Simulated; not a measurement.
# GdInPd2, PBE: a self-consistent calculation at fixed positions

Program: an electronic-structure code (development build), plane waves with its own PAW datasets. The cell matches entry 1523492 of the Crystallography Open Database, at 0.977 times its volume per atom.

## Input

Lengths are in Å, energies in eV and positions fractional. Keys for the starting density, mixing and convergence are left out.

```yaml
crystal:
  lattice:
    - [0.0, 3.35202272, 3.35202272]
    - [3.35202272, 0.0, 3.35202272]
    - [3.35202272, 3.35202272, 0.0]
  atoms:
    - { symbol: Gd, position: [0.5, 0.5, 0.5] }
    - { symbol: In, position: [0.0, 0.0, 0.0] }
    - { symbol: Pd, position: [0.25, 0.25, 0.25] }
    - { symbol: Pd, position: [0.75, 0.75, 0.75] }
kpoints:
  mp_grid: { grid: [5, 5, 5], shift: [0.0, 0.0, 0.0] }
magnetization:
  spin_polarized: true
scf:
  occupations: { method: gaussian, width: 0.0452 }
hamiltonian:
  pseudopotentials: { kind: paw }
  xc: pbe
basis:
  ecutwfc: 420
```

## Result

- Free energy: -28878.7360 eV per cell, -7219.6840 eV per atom (its zero depends on the PAW datasets)
- Energy extrapolated to zero smearing: -28878.7357 eV per cell
- Valence electrons: 67
- k-points at the start of the run: 10
- Spin: collinear
- Total spin moment of the cell: about 7.2 μB

Electrons near each atom are the smooth valence density's integral over a sphere (radii in Å: Gd 1.40, In 1.40, Pd 1.40). The spheres may overlap, only waves up to 11 Å⁻¹ are summed, and the values aren't ionic charges. The spin moments are the program's own, from other spheres that don't overlap.

| Atom | Electrons | Spin moment, μB |
|---|---|---|
| Gd 1 | 15.85 | 6.96 |
| In 2 | 11.57 | 0.01 |
| Pd 3 | 17.34 | 0.02 |
| Pd 4 | 17.34 | 0.02 |

Long-wave Fourier components of the smooth valence density, as its integral over the cell times exp(-iG·r), in electrons:

| h k l | d, Å | Re | Im |
|---|---|---|---|
| 0 0 1 | 3.871 | -3.41 | 0.00 |
| 0 1 0 | 3.871 | -3.41 | 0.00 |
| 1 0 0 | 3.871 | -3.41 | 0.00 |
| 1 1 1 | 3.871 | -3.41 | 0.00 |
| 0 1 1 | 3.352 | -5.65 | 0.00 |
| 1 0 1 | 3.352 | -5.65 | 0.00 |
| 1 1 0 | 3.352 | -5.65 | 0.00 |
| 0 1 -1 | 2.370 | 32.6 | 0.00 |
| 1 0 -1 | 2.370 | 32.6 | 0.00 |
| 1 1 2 | 2.370 | 32.6 | 0.00 |
| 1 2 1 | 2.370 | 32.6 | 0.00 |
| 1 -1 0 | 2.370 | 32.6 | 0.00 |
| 2 1 1 | 2.370 | 32.6 | 0.00 |
| 1 1 -1 | 2.021 | -1.80 | 0.00 |

This state isn't known to be the ground state.
